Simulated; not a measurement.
# TlAlF4, a composed functional: a self-consistent calculation at fixed positions

Program: an electronic-structure code (development build), plane waves with its own PAW datasets. The cell is strained, with displaced atoms. It was generated, and needn't be a real material.

## Input

Lengths are in Å, energies in eV and positions fractional. Keys for the starting density, mixing and convergence are left out.

```yaml
crystal:
  lattice:
    - [3.639575, -0.002772, 0.003528]
    - [-0.002772, 3.661229, -0.000371]
    - [0.006225, -0.000654, 6.430022]
  atoms:
    - { symbol: Tl, position: [0.030608, 0.99227, 0.98153] }
    - { symbol: Al, position: [0.477436, 0.543817, 0.485746] }
    - { symbol: F, position: [0.516154, 6.3e-05, 0.499527] }
    - { symbol: F, position: [0.011349, 0.542685, 0.514258] }
    - { symbol: F, position: [0.49711, 0.534614, 0.1984] }
    - { symbol: F, position: [0.494196, 0.495832, 0.787183] }
kpoints:
  mp_grid: { grid: [5, 5, 3], shift: [0.5, 0.5, 0.5] }
magnetization:
  spin_polarized: false
scf:
  occupations: { method: fermi_dirac }
  lower_state_search: "off"
hamiltonian:
  pseudopotentials: { kind: paw }
  xc: { exchange: { pbe: 0.46, rpw86: 0.54 }, correlation: pbe }
basis:
  ecutwfc: 420
```

## Result

- Free energy: -15286.8511 eV per cell, -2547.8085 eV per atom (its zero depends on the PAW datasets)
- Energy extrapolated to zero smearing: -15286.8511 eV per cell
- Valence electrons: 44
- k-points at the start of the run: 38
- Spin: not polarised

Electrons near each atom are the smooth valence density's integral over a sphere (radii in Å: Tl 1.40, Al 1.40, F 0.96). The spheres may overlap, only waves up to 11 Å⁻¹ are summed, and the values aren't ionic charges.

| Atom | Electrons |
|---|---|
| Tl 1 | 11.10 |
| Al 2 | 4.40 |
| F 3 | 6.82 |
| F 4 | 6.82 |
| F 5 | 6.72 |
| F 6 | 6.71 |

Long-wave Fourier components of the smooth valence density, as its integral over the cell times exp(-iG·r), in electrons:

| h k l | d, Å | Re | Im |
|---|---|---|---|
| 0 0 1 | 6.430 | -0.59 | 1.87 |
| 0 1 0 | 3.661 | -4.14 | 3.36 |
| 1 0 0 | 3.640 | -4.65 | -1.83 |
| 0 0 2 | 3.215 | 9.30 | -0.07 |
| 0 1 -1 | 3.182 | 3.25 | -1.07 |
| 0 1 1 | 3.181 | 5.57 | -0.86 |
| 1 0 1 | 3.170 | 4.77 | -0.28 |
| 1 0 -1 | 3.165 | 4.17 | -2.77 |
| 1 -1 0 | 2.583 | 5.74 | -0.47 |
| 1 1 0 | 2.579 | 6.08 | 0.65 |
| 0 1 -2 | 2.416 | 12.6 | -1.86 |
| 0 1 2 | 2.416 | 14.2 | 3.55 |
| 1 0 2 | 2.412 | 13.2 | 0.37 |
| 1 0 -2 | 2.407 | 12.8 | -1.67 |

This state isn't known to be the ground state.
